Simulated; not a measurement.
# Ni6Si2, PBE +U: a self-consistent calculation at fixed positions

Program: an electronic-structure code (development build), plane waves with its own PAW datasets. The cell matches entry 1537795 of the Crystallography Open Database, at 1.046 times its volume per atom.

## Input

Lengths are in Å, energies in eV and positions fractional. Keys for the starting density, mixing and convergence are left out.

```yaml
crystal:
  lattice:
    - [3.60480957, 3.60480957, 0.0]
    - [3.60480957, -3.60480957, 0.0]
    - [0.0, 0.0, 3.60480957]
  atoms:
    - { symbol: Ni, position: [0.25, 0.75, 0.5], spin: 2.0 }
    - { symbol: Ni, position: [0.75, 0.25, 0.5], spin: -2.0 }
    - { symbol: Ni, position: [0.25, 0.25, 0.5], spin: 2.0 }
    - { symbol: Ni, position: [0.75, 0.75, 0.5], spin: -2.0 }
    - { symbol: Ni, position: [0.0, 0.5, 0.0], spin: 2.0 }
    - { symbol: Ni, position: [0.5, 0.0, 0.0], spin: -2.0 }
    - { symbol: Si, position: [0.0, 0.0, 0.0] }
    - { symbol: Si, position: [0.5, 0.5, 0.0] }
kpoints:
  mp_grid: { grid: [4, 4, 5], shift: [0.0, 0.0, 0.5] }
magnetization:
  spin_polarized: true
scf:
  occupations: { method: fermi_dirac }
  lower_state_search: "off"
hamiltonian:
  pseudopotentials: { kind: paw }
  xc: pbe
  hubbard: { projectors: atomic, sites: [{ species: Ni, l: d, u_eff: 1.17 }] }
basis:
  ecutwfc: 420
```

## Result

- Free energy: -36310.4075 eV per cell, -4538.8009 eV per atom (its zero depends on the PAW datasets)
- Energy extrapolated to zero smearing: -36310.3356 eV per cell
- Valence electrons: 116
- k-points at the start of the run: 27
- Spin: collinear, with every site's spin moment under 0.01 μB

Electrons near each atom are the smooth valence density's integral over a sphere (radii in Å: Ni 1.38, Si 1.40). The spheres may overlap, only waves up to 11 Å⁻¹ are summed, and the values aren't ionic charges.

| Atom | Electrons |
|---|---|
| Ni 1 | 17.86 |
| Ni 2 | 17.86 |
| Ni 3 | 17.86 |
| Ni 4 | 17.86 |
| Ni 5 | 17.86 |
| Ni 6 | 17.86 |
| Si 7 | 3.52 |
| Si 8 | 3.52 |

Long-wave Fourier components of the smooth valence density, as its integral over the cell times exp(-iG·r), in electrons:

| h k l | d, Å | Re | Im |
|---|---|---|---|
| 0 0 1 | 3.605 | -26.3 | 0.00 |
| 1 1 0 | 3.605 | -26.3 | 0.00 |
| 1 -1 0 | 3.605 | -26.3 | 0.00 |
| 0 2 0 | 2.549 | -23.8 | 0.00 |
| 1 1 1 | 2.549 | -23.8 | 0.00 |
| 1 1 -1 | 2.549 | -23.8 | 0.00 |
| 1 -1 1 | 2.549 | -23.8 | 0.00 |
| 1 -1 -1 | 2.549 | -23.8 | 0.00 |
| 2 0 0 | 2.549 | -23.8 | 0.00 |
| 0 2 1 | 2.081 | 64.9 | 0.00 |
| 0 2 -1 | 2.081 | 64.9 | 0.00 |
| 2 0 1 | 2.081 | 64.9 | 0.00 |
| 2 0 -1 | 2.081 | 64.9 | 0.00 |
| 0 0 2 | 1.802 | 57.0 | 0.00 |

This state isn't known to be the ground state.
